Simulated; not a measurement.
# Cu6P2S8, PBE: a self-consistent calculation at fixed positions

Program: an electronic-structure code (development build), plane waves with its own PAW datasets. The cell matches entry 8104123 of the Crystallography Open Database, at 1.026 times its volume per atom.

## Input

Lengths are in Å, energies in eV and positions fractional. Keys for the starting density, mixing and convergence are left out.

```yaml
crystal:
  lattice:
    - [7.345068, 0.0, 0.0]
    - [0.0, 6.393862, 0.0]
    - [0.0, 0.0, 6.127464]
  atoms:
    - { symbol: Cu, position: [0.74561, 0.17836, 0.0873] }
    - { symbol: Cu, position: [0.75439, 0.82164, 0.5873] }
    - { symbol: Cu, position: [0.25439, 0.17836, 0.0873] }
    - { symbol: Cu, position: [0.24561, 0.82164, 0.5873] }
    - { symbol: P, position: [0.0, 0.32341, 0.5999] }
    - { symbol: P, position: [0.5, 0.67659, 0.0999] }
    - { symbol: Cu, position: [0.0, 0.64755, 0.09834] }
    - { symbol: Cu, position: [0.5, 0.35245, 0.59834] }
    - { symbol: S, position: [0.0, 0.31751, 0.2584] }
    - { symbol: S, position: [0.5, 0.68249, 0.7584] }
    - { symbol: S, position: [0.0, 0.6281, 0.7176] }
    - { symbol: S, position: [0.5, 0.3719, 0.2176] }
    - { symbol: S, position: [0.73302, 0.832, 0.2102] }
    - { symbol: S, position: [0.76698, 0.168, 0.7102] }
    - { symbol: S, position: [0.26698, 0.832, 0.2102] }
    - { symbol: S, position: [0.23302, 0.168, 0.7102] }
kpoints:
  mp_grid: { grid: [3, 3, 3], shift: [0.0, 0.0, 0.0] }
magnetization:
  spin_polarized: false
scf:
  occupations: { method: fermi_dirac }
  lower_state_search: "off"
hamiltonian:
  pseudopotentials: { kind: paw }
  xc: pbe
basis:
  ecutwfc: 420
```

## Result

- Free energy: -48483.2209 eV per cell, -3030.2013 eV per atom (its zero depends on the PAW datasets)
- Energy extrapolated to zero smearing: -48483.2201 eV per cell
- Valence electrons: 172
- k-points at the start of the run: 8
- Spin: not polarised

Electrons near each atom are the smooth valence density's integral over a sphere (radii in Å: Cu 1.40, P 1.39, S 1.32). The spheres may overlap, only waves up to 11 Å⁻¹ are summed, and the values aren't ionic charges.

| Atom | Electrons |
|---|---|
| Cu 1 | 18.67 |
| Cu 2 | 18.67 |
| Cu 3 | 18.67 |
| Cu 4 | 18.67 |
| P 5 | 5.40 |
| P 6 | 5.40 |
| Cu 7 | 18.58 |
| Cu 8 | 18.58 |
| S 9 | 5.58 |
| S 10 | 5.58 |
| S 11 | 5.56 |
| S 12 | 5.56 |
| S 13 | 5.54 |
| S 14 | 5.54 |
| S 15 | 5.54 |
| S 16 | 5.54 |

Long-wave Fourier components of the smooth valence density, as its integral over the cell times exp(-iG·r), in electrons:

| h k l | d, Å | Re | Im |
|---|---|---|---|
| 0 1 0 | 6.394 | 4.91 | 0.00 |
| 1 1 0 | 4.823 | 0.00 | 19.8 |
| 1 -1 0 | 4.823 | 0.00 | -19.8 |
| 1 0 1 | 4.705 | 18.2 | -13.3 |
| 1 0 -1 | 4.705 | 18.2 | 13.3 |
| 0 1 1 | 4.424 | -12.2 | -22.4 |
| 0 1 -1 | 4.424 | 12.2 | -22.4 |
| 1 1 1 | 3.790 | -13.4 | 9.05 |
| 1 1 -1 | 3.790 | -13.4 | -9.05 |
| 1 -1 1 | 3.790 | -13.4 | 9.05 |
| 1 -1 -1 | 3.790 | -13.4 | -9.05 |
| 2 0 0 | 3.672 | -26.6 | 0.00 |
| 0 2 0 | 3.197 | -57.6 | 0.00 |
| 2 1 0 | 3.185 | -57.3 | 0.00 |

This state isn't known to be the ground state.
